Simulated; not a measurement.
# OH2, PBE: a self-consistent calculation at fixed positions

Program: an electronic-structure code (development build), plane waves with its own PAW datasets. The system is an isolated atom, molecule or cluster in a periodic box.

## Input

Lengths are in Å, energies in eV and positions fractional. Keys for the starting density, mixing and convergence are left out.

```yaml
crystal:
  lattice:
    - [8.626569, 0.0, 0.0]
    - [0.0, 7.693837, 0.0]
    - [0.0, 0.0, 8.467365]
  atoms:
    - { symbol: O, position: [0.465548123, 0.48460253, 0.450548663] }
    - { symbol: H, position: [0.572363101, 0.479479812, 0.435677375] }
    - { symbol: H, position: [0.427636899, 0.520520188, 0.564322625] }
kpoints:
  mp_grid: { grid: [1, 1, 1], shift: [0.0, 0.0, 0.0] }
magnetization:
  spin_polarized: false
scf:
  occupations: { method: fermi_dirac }
  lower_state_search: "off"
hamiltonian:
  pseudopotentials: { kind: paw }
  xc: pbe
basis:
  ecutwfc: 420
```

## Result

- Free energy: -598.9340 eV per cell, -199.6447 eV per atom (its zero depends on the PAW datasets)
- Energy extrapolated to zero smearing: -598.9340 eV per cell
- Valence electrons: 8
- k-points at the start of the run: 1
- Spin: not polarised

Electrons near each atom are the smooth valence density's integral over a sphere (radii in Å: O 0.95, H 0.66). The spheres may overlap, only waves up to 11 Å⁻¹ are summed, and the values aren't ionic charges.

| Atom | Electrons |
|---|---|
| O 1 | 5.92 |
| H 2 | 1.14 |
| H 3 | 0.84 |

Long-wave Fourier components of the smooth valence density, as its integral over the cell times exp(-iG·r), in electrons:

| h k l | d, Å | Re | Im |
|---|---|---|---|
| 1 0 0 | 8.627 | -7.37 | -1.36 |
| 0 0 1 | 8.467 | -7.21 | -1.93 |
| 0 1 0 | 7.694 | -7.45 | -0.60 |
| 1 0 1 | 6.043 | 6.42 | 3.02 |
| 1 0 -1 | 6.043 | 6.88 | -0.56 |
| 1 1 0 | 5.742 | 6.79 | 1.83 |
| 1 -1 0 | 5.742 | 6.94 | 0.71 |
| 0 1 1 | 5.694 | 6.51 | 2.35 |
| 0 1 -1 | 5.694 | 6.93 | -1.25 |
| 1 1 1 | 4.752 | -5.74 | -3.30 |
| 1 1 -1 | 4.752 | -6.55 | -0.01 |
| 1 -1 1 | 4.752 | -6.25 | -2.35 |
| 1 -1 -1 | 4.752 | -6.30 | 1.08 |
| 2 0 0 | 4.313 | 5.75 | 2.31 |

This state isn't known to be the ground state.
